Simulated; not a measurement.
# Lu2H4EuSi, a composed functional: a self-consistent calculation at fixed positions

Program: an electronic-structure code (development build), plane waves with its own PAW datasets. The cell is a stack of two films. It was generated, and needn't be a real material.

## Input

Lengths are in Å, energies in eV and positions fractional. Keys for the starting density, mixing and convergence are left out.

```yaml
crystal:
  lattice:
    - [3.663466, 0.009951, -0.01611]
    - [1.840351, 3.20931, -0.030658]
    - [-0.039831, -0.064529, 9.196386]
  atoms:
    - { symbol: Lu, position: [0.847828, 0.40176, 0.151733] }
    - { symbol: Lu, position: [0.147681, 0.750731, 0.458447] }
    - { symbol: H, position: [0.169121, 0.742378, 0.232292] }
    - { symbol: H, position: [0.505635, 0.094619, 0.541529] }
    - { symbol: H, position: [0.513783, 0.082803, 0.079245] }
    - { symbol: H, position: [0.840427, 0.394308, 0.381092] }
    - { symbol: Eu, position: [0.281941, 0.757391, 0.914598] }
    - { symbol: Si, position: [0.573347, 0.098069, 0.735018] }
kpoints:
  mp_grid: { grid: [6, 6, 2], shift: [0.5, 0.0, 0.0] }
magnetization:
  spin_polarized: false
scf:
  occupations: { method: fermi_dirac }
hamiltonian:
  pseudopotentials: { kind: paw }
  xc: { exchange: r2scan, correlation: pbesol }
total_charge: 1
basis:
  ecutwfc: 500
```

## Result

- Free energy: -39015.5365 eV per cell, -4876.9421 eV per atom (its zero depends on the PAW datasets)
- Energy extrapolated to zero smearing: -39015.4545 eV per cell
- Valence electrons: 74
- k-points at the start of the run: 36
- Spin: not polarised

Electrons near each atom are the smooth valence density's integral over a sphere (radii in Å: Lu 1.40, H 0.66, Eu 1.40, Si 1.40). The spheres may overlap, only waves up to 11 Å⁻¹ are summed, and the values aren't ionic charges.

| Atom | Electrons |
|---|---|
| Lu 1 | 22.92 |
| Lu 2 | 22.72 |
| H 3 | 0.70 |
| H 4 | 0.69 |
| H 5 | 0.69 |
| H 6 | 0.70 |
| Eu 7 | 14.95 |
| Si 8 | 3.22 |

Long-wave Fourier components of the smooth valence density, as its integral over the cell times exp(-iG·r), in electrons:

| h k l | d, Å | Re | Im |
|---|---|---|---|
| 0 0 1 | 9.195 | 3.36 | -15.7 |
| 0 0 2 | 4.598 | 15.2 | 1.28 |
| 0 1 0 | 3.204 | -12.4 | 16.3 |
| 1 1 0 | 3.188 | 22.9 | -8.10 |
| 1 0 0 | 3.173 | 17.1 | -8.89 |
| 0 0 3 | 3.065 | -29.2 | -8.62 |
| 0 1 -1 | 3.039 | 0.16 | -26.5 |
| 1 1 -1 | 3.025 | 5.87 | -21.7 |
| 0 1 1 | 3.013 | -15.2 | -0.91 |
| 1 0 -1 | 3.000 | -18.0 | 25.8 |
| 1 0 1 | 2.999 | 6.06 | -0.22 |
| 1 1 1 | 2.998 | -16.4 | -21.2 |
| 0 1 -2 | 2.646 | 28.6 | 8.69 |
| 1 1 -2 | 2.638 | 30.4 | -2.13 |

This state isn't known to be the ground state.
